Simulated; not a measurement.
# Ge4Ca2Be4, a composed functional: a self-consistent calculation at fixed positions

Program: an electronic-structure code (development build), plane waves with its own PAW datasets. The cell is a slab in vacuum. It was generated, and needn't be a real material.

## Input

Lengths are in Å, energies in eV and positions fractional. Keys for the starting density, mixing and convergence are left out.

```yaml
crystal:
  lattice:
    - [3.8267, 0.0, 0.0]
    - [0.024836, -10.035998, 0.0]
    - [0.0, 0.0, 11.560664]
  atoms:
    - { symbol: Ge, position: [0.231726, 0.366547, 0.072166] }
    - { symbol: Ge, position: [0.744083, 0.629286, 0.274597] }
    - { symbol: Ca, position: [0.241025, 0.743844, 0.074726] }
    - { symbol: Ca, position: [0.731841, 0.246262, 0.257704] }
    - { symbol: Be, position: [0.292918, 0.119085, 0.079676] }
    - { symbol: Be, position: [0.736573, 0.920243, 0.238106] }
    - { symbol: Ge, position: [0.820141, 0.99215, 0.088996] }
    - { symbol: Ge, position: [0.308914, 0.01073, 0.260228] }
    - { symbol: Be, position: [0.747978, 0.520974, 0.06557] }
    - { symbol: Be, position: [0.212172, 0.487586, 0.252903] }
kpoints:
  mp_grid: { grid: [5, 2, 1], shift: [0.5, 0.0, 0.0] }
magnetization:
  spin_polarized: false
scf:
  occupations: { method: fermi_dirac, width: 0.0309 }
  lower_state_search: "off"
hamiltonian:
  pseudopotentials: { kind: paw }
  xc: { exchange: r2scan, correlation: pbe }
basis:
  ecutwfc: 500
```

## Result

- Free energy: -21221.0933 eV per cell, -2122.1093 eV per atom (its zero depends on the PAW datasets)
- Energy extrapolated to zero smearing: -21221.0914 eV per cell
- Valence electrons: 84
- k-points at the start of the run: 6
- Spin: not polarised

Electrons near each atom are the smooth valence density's integral over a sphere (radii in Å: Ge 1.40, Ca 1.40, Be 1.31). The spheres may overlap, only waves up to 11 Å⁻¹ are summed, and the values aren't ionic charges.

| Atom | Electrons |
|---|---|
| Ge 1 | 12.89 |
| Ge 2 | 12.78 |
| Ca 3 | 8.37 |
| Ca 4 | 8.42 |
| Be 5 | 1.83 |
| Be 6 | 2.64 |
| Ge 7 | 13.29 |
| Ge 8 | 13.23 |
| Be 9 | 1.56 |
| Be 10 | 1.69 |

Long-wave Fourier components of the smooth valence density, as its integral over the cell times exp(-iG·r), in electrons:

| h k l | d, Å | Re | Im |
|---|---|---|---|
| 0 0 1 | 11.561 | 32.2 | -59.2 |
| 0 1 0 | 10.036 | 7.76 | -0.74 |
| 0 1 1 | 7.579 | 3.26 | -9.34 |
| 0 1 -1 | 7.579 | 2.95 | 4.63 |
| 0 0 2 | 5.780 | -15.7 | -24.1 |
| 0 2 0 | 5.018 | 10.2 | -1.76 |
| 0 1 2 | 5.009 | -6.94 | -6.66 |
| 0 1 -2 | 5.009 | -1.62 | 3.70 |
| 0 2 1 | 4.603 | -4.56 | 3.56 |
| 0 2 -1 | 4.603 | 10.6 | 19.9 |
| 0 0 3 | 3.854 | 10.1 | -0.98 |
| 1 0 0 | 3.827 | 1.05 | -0.11 |
| 0 2 2 | 3.789 | 7.80 | 14.1 |
| 0 2 -2 | 3.789 | -16.0 | 21.0 |

This state isn't known to be the ground state.
